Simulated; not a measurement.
# Fe2O4H2, revPBE with spin-orbit coupling: a self-consistent calculation at fixed positions

Program: an electronic-structure code (development build), plane waves with its own PAW datasets. The cell matches entry 1011026 of the Crystallography Open Database, at 1.046 times its volume per atom.

## Input

Lengths are in Å, energies in eV and positions fractional. Keys for the starting density, mixing and convergence are left out.

```yaml
crystal:
  lattice:
    - [-3.92807271, 0.0, 0.0]
    - [0.0, -6.3488617, 1.55295898]
    - [0.0, 6.3488617, 1.55295898]
  atoms:
    - { symbol: Fe, position: [0.75, 0.322, 0.678], spin: 4, spin_axis: [0.0, 0.97136, 0.2376] }
    - { symbol: Fe, position: [0.25, 0.678, 0.322], spin: -4, spin_axis: [0.0, 0.97136, 0.2376] }
    - { symbol: O, position: [0.75, 0.718, 0.282] }
    - { symbol: O, position: [0.25, 0.282, 0.718] }
    - { symbol: O, position: [0.75, 0.925, 0.075] }
    - { symbol: O, position: [0.25, 0.075, 0.925] }
    - { symbol: H, position: [0.0, 0.0, 0.0] }
    - { symbol: H, position: [0.5, 0.0, 0.0] }
kpoints:
  mp_grid: { grid: [5, 6, 6], shift: [0.0, 0.0, 0.0] }
magnetization:
  noncollinear: true
  spin_orbit: true
scf:
  occupations: { method: fermi_dirac, width: 0.1287 }
hamiltonian:
  pseudopotentials: { kind: paw_fr }
  xc: revpbe
basis:
  ecutwfc: 420
```

## Result

- Free energy: -11272.8176 eV per cell, -1409.1022 eV per atom (its zero depends on the PAW datasets)
- Energy extrapolated to zero smearing: -11272.7190 eV per cell
- Valence electrons: 58
- k-points at the start of the run: 100
- Spin: spinor wavefunctions
- Total spin moment of the cell: about (0.0, 0.0, 0.0) μB

Electrons near each atom are the smooth valence density's integral over a sphere (radii in Å: Fe 1.40, O 0.95, H 0.66). The spheres may overlap, only waves up to 11 Å⁻¹ are summed, and the values aren't ionic charges. The spin moments are the program's own, under a smooth weight round each atom that overlaps its neighbours', so an atom can show some of a neighbour's spin and they needn't add up to the total.

| Atom | Electrons | Spin moment (x, y, z), μB |
|---|---|---|
| Fe 1 | 15.77 | 0.00, 3.58, 0.25 |
| Fe 2 | 15.77 | 0.00, -3.58, -0.25 |
| O 3 | 5.70 | 0.00, -0.02, 0.00 |
| O 4 | 5.70 | 0.00, 0.02, 0.00 |
| O 5 | 5.69 | 0.00, 0.36, 0.03 |
| O 6 | 5.69 | 0.00, -0.36, -0.03 |
| H 7 | 0.59 | 0.00, 0.00, 0.00 |
| H 8 | 0.59 | 0.00, 0.00, 0.00 |

Long-wave Fourier components of the smooth valence density, as its integral over the cell times exp(-iG·r), in electrons:

| h k l | d, Å | Re | Im |
|---|---|---|---|
| 0 1 -1 | 6.349 | -20.0 | 0.00 |
| 1 1 -1 | 3.340 | -22.6 | 0.00 |
| 1 -1 1 | 3.340 | 22.6 | 0.00 |
| 0 2 -2 | 3.174 | -0.80 | 0.00 |
| 0 0 1 | 3.017 | -2.58 | 0.00 |
| 0 1 0 | 3.017 | -2.58 | 0.00 |
| 0 1 -2 | 2.504 | 26.1 | 0.00 |
| 0 2 -1 | 2.504 | 26.1 | 0.00 |
| 1 2 -2 | 2.469 | 6.47 | 0.00 |
| 1 -2 2 | 2.469 | -6.47 | 0.00 |
| 1 0 1 | 2.393 | -6.78 | 0.00 |
| 1 0 -1 | 2.393 | 6.78 | 0.00 |
| 1 1 0 | 2.393 | 6.78 | 0.00 |
| 1 -1 0 | 2.393 | -6.78 | 0.00 |

This state isn't known to be the ground state.
